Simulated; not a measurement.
# Ti11B22, r2SCAN: a self-consistent calculation at fixed positions

Program: an electronic-structure code (development build), plane waves with its own PAW datasets. The cell is a slab in vacuum. It was generated, and needn't be a real material.

## Input

Lengths are in Å, energies in eV and positions fractional. Keys for the starting density, mixing and convergence are left out.

```yaml
crystal:
  lattice:
    - [3.064526, 0.0, 0.0]
    - [1.786192, 4.262905, 0.0]
    - [0.0, 0.0, 37.70021554]
  atoms:
    - { symbol: Ti, position: [0.198603, 0.192765, 0.22978706] }
    - { symbol: Ti, position: [0.47484, 0.603913, 0.28799032] }
    - { symbol: Ti, position: [0.738584, 0.095303, 0.34190128] }
    - { symbol: Ti, position: [0.120284, 0.475653, 0.39726451] }
    - { symbol: Ti, position: [0.46425, 0.89752, 0.44218836] }
    - { symbol: Ti, position: [0.775383, 0.267308, 0.50361706] }
    - { symbol: Ti, position: [0.098161, 0.705225, 0.54834511] }
    - { symbol: Ti, position: [0.485616, 0.157141, 0.60466175] }
    - { symbol: Ti, position: [0.803589, 0.548047, 0.66314318] }
    - { symbol: Ti, position: [0.181636, 0.948125, 0.71707435] }
    - { symbol: Ti, position: [0.418214, 0.361372, 0.75884891] }
    - { symbol: B, position: [0.458936, 0.650176, 0.2254629] }
    - { symbol: B, position: [0.818919, 0.03921, 0.28016565] }
    - { symbol: B, position: [0.066527, 0.499548, 0.33439519] }
    - { symbol: B, position: [0.435114, 0.863718, 0.38204953] }
    - { symbol: B, position: [0.781137, 0.292543, 0.44130022] }
    - { symbol: B, position: [0.040258, 0.745527, 0.48881469] }
    - { symbol: B, position: [0.383913, 0.123504, 0.54384457] }
    - { symbol: B, position: [0.806598, 0.553795, 0.59954657] }
    - { symbol: B, position: [0.117053, 0.951672, 0.64806108] }
    - { symbol: B, position: [0.433489, 0.381407, 0.70053531] }
    - { symbol: B, position: [0.727899, 0.826794, 0.75553178] }
    - { symbol: B, position: [0.947626, 0.76411, 0.24427319] }
    - { symbol: B, position: [0.217942, 0.212228, 0.29694324] }
    - { symbol: B, position: [0.620282, 0.60105, 0.34990544] }
    - { symbol: B, position: [0.844213, 0.006497, 0.405846] }
    - { symbol: B, position: [0.234823, 0.461824, 0.45283053] }
    - { symbol: B, position: [0.496463, 0.880764, 0.51266866] }
    - { symbol: B, position: [0.868343, 0.24948, 0.56189492] }
    - { symbol: B, position: [0.269363, 0.639541, 0.61347402] }
    - { symbol: B, position: [0.496925, 0.157624, 0.66492879] }
    - { symbol: B, position: [0.798842, 0.525452, 0.72151506] }
    - { symbol: B, position: [0.14494, 0.951776, 0.7745371] }
kpoints:
  mp_grid: { grid: [6, 4, 1], shift: [0.5, 0.5, 0.0] }
magnetization:
  spin_polarized: false
scf:
  occupations: { method: fermi_dirac }
  lower_state_search: "off"
hamiltonian:
  pseudopotentials: { kind: paw }
  xc: r2scan
efield:
  axis: 3
  dipole_correction: true
  amplitude: 0.157
basis:
  ecutwfc: 500
```

## Result

- Free energy: -31011.6319 eV per cell, -939.7464 eV per atom (its zero depends on the PAW datasets)
- Energy extrapolated to zero smearing: -31011.4988 eV per cell
- Valence electrons: 198
- k-points at the start of the run: 12
- Spin: not polarised

Electrons near each atom are the smooth valence density's integral over a sphere (radii in Å: Ti 1.40, B 1.15). The spheres may overlap, only waves up to 11 Å⁻¹ are summed, and the values aren't ionic charges.

| Atom | Electrons |
|---|---|
| Ti 1 | 10.85 |
| Ti 2 | 11.41 |
| Ti 3 | 11.43 |
| Ti 4 | 11.53 |
| Ti 5 | 11.65 |
| Ti 6 | 11.48 |
| Ti 7 | 11.49 |
| Ti 8 | 11.58 |
| Ti 9 | 11.57 |
| Ti 10 | 11.55 |
| Ti 11 | 11.34 |
| B 12 | 3.03 |
| B 13 | 3.25 |
| B 14 | 3.66 |
| B 15 | 3.38 |
| B 16 | 3.45 |
| B 17 | 3.20 |
| B 18 | 3.74 |
| B 19 | 3.45 |
| B 20 | 3.09 |
| B 21 | 3.55 |
| B 22 | 3.38 |
| B 23 | 3.33 |
| B 24 | 3.27 |
| B 25 | 3.77 |
| B 26 | 3.39 |
| B 27 | 3.41 |
| B 28 | 3.59 |
| B 29 | 3.42 |
| B 30 | 3.47 |
| B 31 | 3.33 |
| B 32 | 3.50 |
| B 33 | 2.95 |

Long-wave Fourier components of the smooth valence density, as its integral over the cell times exp(-iG·r), in electrons:

| h k l | d, Å | Re | Im |
|---|---|---|---|
| 0 0 1 | 37.700 | -104 | 0.06 |
| 0 0 2 | 18.850 | -26.8 | -0.31 |
| 0 0 3 | 12.567 | 24.3 | -2.62 |
| 0 0 4 | 9.425 | 24.9 | 2.88 |
| 0 0 5 | 7.540 | -5.60 | 4.51 |
| 0 0 6 | 6.283 | -20.9 | -7.18 |
| 0 0 7 | 5.386 | -0.52 | 0.16 |
| 0 0 8 | 4.713 | 11.1 | -0.94 |
| 0 1 0 | 4.263 | -2.03 | -9.33 |
| 0 1 1 | 4.236 | 0.11 | 0.51 |
| 0 1 -1 | 4.236 | 0.63 | 2.51 |
| 0 0 9 | 4.189 | 8.33 | 12.1 |
| 0 1 2 | 4.158 | 1.97 | 5.33 |
| 0 1 -2 | 4.158 | 5.36 | 4.24 |

This state isn't known to be the ground state.
